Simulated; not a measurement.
# LuB2Co3, PBEsol +U with spin-orbit coupling: a self-consistent calculation at fixed positions

Program: an electronic-structure code (development build), plane waves with its own PAW datasets. The cell matches entry 1510620 of the Crystallography Open Database, at 1.038 times its volume per atom.

## Input

Lengths are in Å, energies in eV and positions fractional. Keys for the starting density, mixing and convergence are left out.

```yaml
crystal:
  lattice:
    - [5.020247, 0.0, 0.0]
    - [-2.510123, 4.347661, 0.0]
    - [0.0, 0.0, 3.072484]
  atoms:
    - { symbol: Lu, position: [0.0, 0.0, 0.0] }
    - { symbol: B, position: [0.3333, 0.6667, 0.0] }
    - { symbol: B, position: [0.6666, 0.3333, 0.0] }
    - { symbol: Co, position: [0.5, 0.0, 0.5], spin: 3, spin_axis: [1.0, 0.0, 0.0] }
    - { symbol: Co, position: [0.5, 0.5, 0.5], spin: 3, spin_axis: [1.0, 0.0, 0.0] }
    - { symbol: Co, position: [0.0, 0.5, 0.5], spin: 3, spin_axis: [1.0, 0.0, 0.0] }
kpoints:
  mp_grid: { grid: [4, 4, 6], shift: [0.0, 0.0, 0.5] }
magnetization:
  noncollinear: true
  spin_orbit: true
scf:
  occupations: { method: fermi_dirac, width: 0.0934 }
hamiltonian:
  pseudopotentials: { kind: paw_fr }
  xc: pbesol
  hubbard:
    projectors: all-electron-ortho-atomic
    sites: [{ species: Co, l: d, u_eff: 2.71 }]
basis:
  ecutwfc: 420
```

## Result

- Free energy: -30210.1903 eV per cell, -5035.0317 eV per atom (its zero depends on the PAW datasets)
- Energy extrapolated to zero smearing: -30210.1558 eV per cell
- Valence electrons: 82
- k-points at the start of the run: 30
- Spin: spinor wavefunctions
- Total spin moment of the cell: about (0.0, 0.0, 0.0) μB

Electrons near each atom are the smooth valence density's integral over a sphere (radii in Å: Lu 1.40, B 1.15, Co 1.39). The spheres may overlap, only waves up to 11 Å⁻¹ are summed, and the values aren't ionic charges. The spin moments are the program's own, under a smooth weight round each atom that overlaps its neighbours', so an atom can show some of a neighbour's spin and they needn't add up to the total.

| Atom | Electrons | Spin moment (x, y, z), μB |
|---|---|---|
| Lu 1 | 22.91 | 0.00, 0.00, 0.00 |
| B 2 | 2.89 | 0.00, 0.00, 0.00 |
| B 3 | 2.89 | 0.00, 0.00, 0.00 |
| Co 4 | 17.29 | -0.69, 0.00, 0.00 |
| Co 5 | 17.29 | 0.35, -0.60, 0.00 |
| Co 6 | 17.29 | 0.35, 0.60, 0.00 |

Eigenvalues of the Hubbard occupation matrices (spin and orbital together):

- Co 4 3d: 0.42 0.66 0.76 0.80 0.81 0.84 0.86 0.89 0.91 0.93
- Co 5 3d: 0.42 0.66 0.76 0.80 0.80 0.84 0.86 0.89 0.91 0.93
- Co 6 3d: 0.42 0.66 0.76 0.80 0.80 0.84 0.86 0.89 0.91 0.93

Long-wave Fourier components of the smooth valence density, as its integral over the cell times exp(-iG·r), in electrons:

| h k l | d, Å | Re | Im |
|---|---|---|---|
| 1 0 0 | 4.348 | 3.76 | 0.00 |
| 1 -1 0 | 4.348 | 3.76 | 0.00 |
| 0 1 0 | 4.348 | 3.77 | 0.00 |
| 0 0 1 | 3.072 | -18.2 | 0.00 |
| 2 -1 0 | 2.510 | 5.68 | 0.00 |
| 1 1 0 | 2.510 | 5.68 | 0.00 |
| 1 -2 0 | 2.510 | 5.68 | 0.00 |
| 1 0 1 | 2.509 | 25.7 | 0.00 |
| 1 0 -1 | 2.509 | 25.7 | 0.00 |
| 1 -1 1 | 2.509 | 25.7 | 0.00 |
| 1 -1 -1 | 2.509 | 25.7 | 0.00 |
| 0 1 1 | 2.509 | 25.7 | 0.00 |
| 0 1 -1 | 2.509 | 25.7 | 0.00 |
| 2 0 0 | 2.174 | 43.5 | 0.00 |

This state isn't known to be the ground state.
